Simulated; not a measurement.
# P4Ir8, r2SCAN with spin-orbit coupling: a self-consistent calculation at fixed positions

Program: an electronic-structure code (development build), plane waves with its own PAW datasets. The cell is a known structure type with other elements put in, at an estimated volume. It was generated, and needn't be a real material.

## Input

Lengths are in Å, energies in eV and positions fractional. Keys for the starting density, mixing and convergence are left out.

```yaml
crystal:
  lattice:
    - [9.910997, 0.0, 0.0]
    - [0.0, 5.468817, 0.0]
    - [0.0, 0.0, 2.901237]
  atoms:
    - { symbol: P, position: [0.11, 0.395, 0.25] }
    - { symbol: P, position: [0.89, 0.605, 0.75] }
    - { symbol: P, position: [0.61, 0.105, 0.75] }
    - { symbol: P, position: [0.39, 0.895, 0.25] }
    - { symbol: Ir, position: [0.0655, 0.8295, 0.25] }
    - { symbol: Ir, position: [0.9345, 0.1705, 0.75] }
    - { symbol: Ir, position: [0.5655, 0.6705, 0.75] }
    - { symbol: Ir, position: [0.4345, 0.3295, 0.25] }
    - { symbol: Ir, position: [0.715, 0.352, 0.25] }
    - { symbol: Ir, position: [0.285, 0.648, 0.75] }
    - { symbol: Ir, position: [0.215, 0.148, 0.75] }
    - { symbol: Ir, position: [0.785, 0.852, 0.25] }
kpoints:
  mp_grid: { grid: [2, 4, 6], shift: [0.0, 0.5, 0.5] }
magnetization:
  noncollinear: true
  spin_orbit: true
scf:
  occupations: { method: fermi_dirac }
hamiltonian:
  pseudopotentials: { kind: paw_fr }
  xc: r2scan
basis:
  ecutwfc: 500
```

## Result

- Free energy: -98425.5511 eV per cell, -8202.1293 eV per atom (its zero depends on the PAW datasets)
- Energy extrapolated to zero smearing: -98425.3729 eV per cell
- Valence electrons: 156
- k-points at the start of the run: 12
- Spin: spinor wavefunctions, with every site's spin moment under 0.01 μB

Electrons near each atom are the smooth valence density's integral over a sphere (radii in Å: P 1.39, Ir 1.40). The spheres may overlap, only waves up to 11 Å⁻¹ are summed, and the values aren't ionic charges.

| Atom | Electrons |
|---|---|
| P 1 | 5.46 |
| P 2 | 5.46 |
| P 3 | 5.46 |
| P 4 | 5.46 |
| Ir 5 | 16.27 |
| Ir 6 | 16.27 |
| Ir 7 | 16.27 |
| Ir 8 | 16.27 |
| Ir 9 | 16.54 |
| Ir 10 | 16.54 |
| Ir 11 | 16.54 |
| Ir 12 | 16.54 |

Long-wave Fourier components of the smooth valence density, as the integral over the cell of the density times exp(-iG·r), in electrons:

| h k l | d, Å | Re | Im |
|---|---|---|---|
| 2 0 0 | 4.955 | -9.80 | 0.00 |
| 1 1 0 | 4.788 | 23.0 | 0.00 |
| 1 -1 0 | 4.788 | 23.0 | 0.00 |
| 2 1 0 | 3.672 | 8.26 | 0.00 |
| 2 -1 0 | 3.672 | -8.26 | 0.00 |
| 3 1 0 | 2.828 | -5.64 | 0.00 |
| 3 -1 0 | 2.828 | -5.64 | 0.00 |
| 1 0 1 | 2.784 | 17.6 | 0.00 |
| 1 0 -1 | 2.784 | -17.6 | 0.00 |
| 0 2 0 | 2.734 | -29.0 | 0.00 |
| 1 2 0 | 2.636 | -17.7 | 0.00 |
| 1 -2 0 | 2.636 | 17.7 | 0.00 |
| 1 1 1 | 2.481 | 29.5 | 0.00 |
| 1 1 -1 | 2.481 | -29.5 | 0.00 |

This state isn't known to be the ground state.
